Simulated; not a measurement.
# Si2Pb2Cs2, r2SCAN: a self-consistent calculation at fixed positions

Program: an electronic-structure code (development build), plane waves with its own PAW datasets. The cell is a known structure type with other elements put in, at an estimated volume. It was generated, and needn't be a real material.

## Input

Lengths are in Å, energies in eV and positions fractional. Keys for the starting density, mixing and convergence are left out.

```yaml
crystal:
  lattice:
    - [2.481206, 4.297568, 0.0]
    - [-2.481206, 4.297568, 0.0]
    - [0.0, 0.0, 8.458929]
  atoms:
    - { symbol: Si, position: [0.3333, 0.3334, 0.75] }
    - { symbol: Si, position: [0.6666, 0.6667, 0.25] }
    - { symbol: Pb, position: [0.3333, 0.3334, 0.25] }
    - { symbol: Pb, position: [0.6666, 0.6667, 0.75] }
    - { symbol: Cs, position: [0.0, 0.0, 0.0] }
    - { symbol: Cs, position: [0.0, 0.0, 0.5] }
kpoints:
  mp_grid: { grid: [4, 4, 2], shift: [0.0, 0.0, 0.5] }
magnetization:
  spin_polarized: false
scf:
  occupations: { method: fermi_dirac }
  lower_state_search: "off"
hamiltonian:
  pseudopotentials: { kind: paw }
  xc: r2scan
basis:
  ecutwfc: 500
```

## Result

- Free energy: -36488.8572 eV per cell, -6081.4762 eV per atom (its zero depends on the PAW datasets)
- Energy extrapolated to zero smearing: -36488.7781 eV per cell
- Valence electrons: 54
- k-points at the start of the run: 7
- Spin: not polarised

Electrons near each atom are the smooth valence density's integral over a sphere (radii in Å: Si 1.40, Pb 1.40, Cs 1.40). The spheres may overlap, only waves up to 11 Å⁻¹ are summed, and the values aren't ionic charges.

| Atom | Electrons |
|---|---|
| Si 1 | 3.02 |
| Si 2 | 3.02 |
| Pb 3 | 12.08 |
| Pb 4 | 12.08 |
| Cs 5 | 6.76 |
| Cs 6 | 6.76 |

Long-wave Fourier components of the smooth valence density, as its integral over the cell times exp(-iG·r), in electrons:

| h k l | d, Å | Re | Im |
|---|---|---|---|
| 0 1 0 | 4.298 | -2.17 | 0.00 |
| 1 0 0 | 4.298 | -2.17 | 0.00 |
| 1 1 0 | 4.298 | -2.16 | 0.00 |
| 0 0 2 | 4.229 | -14.0 | 0.00 |
| 0 1 1 | 3.831 | -12.8 | 0.00 |
| 0 1 -1 | 3.831 | 12.8 | 0.00 |
| 1 0 1 | 3.831 | -12.8 | 0.00 |
| 1 0 -1 | 3.831 | 12.8 | 0.00 |
| 1 1 1 | 3.831 | 12.8 | 0.00 |
| 1 1 -1 | 3.831 | -12.8 | 0.00 |
| 0 1 2 | 3.014 | 14.6 | 0.00 |
| 0 1 -2 | 3.014 | 14.6 | 0.00 |
| 1 0 2 | 3.014 | 14.6 | 0.00 |
| 1 0 -2 | 3.014 | 14.6 | 0.00 |

This state isn't known to be the ground state.
